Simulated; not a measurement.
# Lu2Fe4, PBE with spin-orbit coupling: a self-consistent calculation at fixed positions

Program: an electronic-structure code (development build), plane waves with its own PAW datasets. The cell is a known structure type with other elements put in, at an estimated volume. It was generated, and needn't be a real material.

## Input

Lengths are in Å, energies in eV and positions fractional. Keys for the starting density, mixing and convergence are left out.

```yaml
crystal:
  lattice:
    - [0.0, 3.621164, 3.621164]
    - [3.621164, 0.0, 3.621164]
    - [3.621164, 3.621164, 0.0]
  atoms:
    - { symbol: Lu, position: [0.0, 0.0, 0.0] }
    - { symbol: Lu, position: [0.25, 0.25, 0.25] }
    - { symbol: Fe, position: [0.625, 0.625, 0.625] }
    - { symbol: Fe, position: [0.125, 0.625, 0.625] }
    - { symbol: Fe, position: [0.625, 0.625, 0.125] }
    - { symbol: Fe, position: [0.625, 0.125, 0.625] }
kpoints:
  mp_grid: { grid: [4, 4, 4], shift: [0.0, 0.0, 0.0] }
magnetization:
  noncollinear: true
  spin_orbit: true
scf:
  occupations: { method: fermi_dirac }
hamiltonian:
  pseudopotentials: { kind: paw_fr }
  xc: pbe
basis:
  ecutwfc: 420
```

## Result

- Free energy: -47421.8675 eV per cell, -7903.6446 eV per atom (its zero depends on the PAW datasets)
- Energy extrapolated to zero smearing: -47421.6476 eV per cell
- Valence electrons: 114
- k-points at the start of the run: 8
- Spin: spinor wavefunctions, with every site's spin moment under 0.01 μB

Electrons near each atom are the smooth valence density's integral over a sphere (radii in Å: Lu 1.40, Fe 1.40). The spheres may overlap, only waves up to 11 Å⁻¹ are summed, and the values aren't ionic charges.

| Atom | Electrons |
|---|---|
| Lu 1 | 23.05 |
| Lu 2 | 23.05 |
| Fe 3 | 15.78 |
| Fe 4 | 15.78 |
| Fe 5 | 15.78 |
| Fe 6 | 15.78 |

Long-wave Fourier components of the smooth valence density, as its integral over the cell times exp(-iG·r), in electrons:

| h k l | d, Å | Re | Im |
|---|---|---|---|
| 0 0 1 | 4.181 | 1.30 | -1.30 |
| 0 1 0 | 4.181 | 1.30 | -1.30 |
| 1 0 0 | 4.181 | 1.30 | -1.30 |
| 1 1 1 | 4.181 | 1.30 | 1.30 |
| 1 2 1 | 2.561 | 30.9 | 0.00 |
| 2 1 1 | 2.561 | 30.9 | 0.00 |
| 0 1 -1 | 2.561 | 30.9 | 0.00 |
| 1 0 -1 | 2.561 | 30.9 | 0.00 |
| 1 1 2 | 2.561 | 30.9 | 0.00 |
| 1 -1 0 | 2.561 | 30.9 | 0.00 |
| 0 1 2 | 2.184 | 26.5 | 26.5 |
| 0 2 1 | 2.184 | 26.5 | 26.5 |
| 1 0 2 | 2.184 | 26.5 | 26.5 |
| 1 1 -1 | 2.184 | 26.5 | -26.5 |

A later search on this cell and these settings reached a state 182 meV per atom lower, so the state above isn't the ground state.
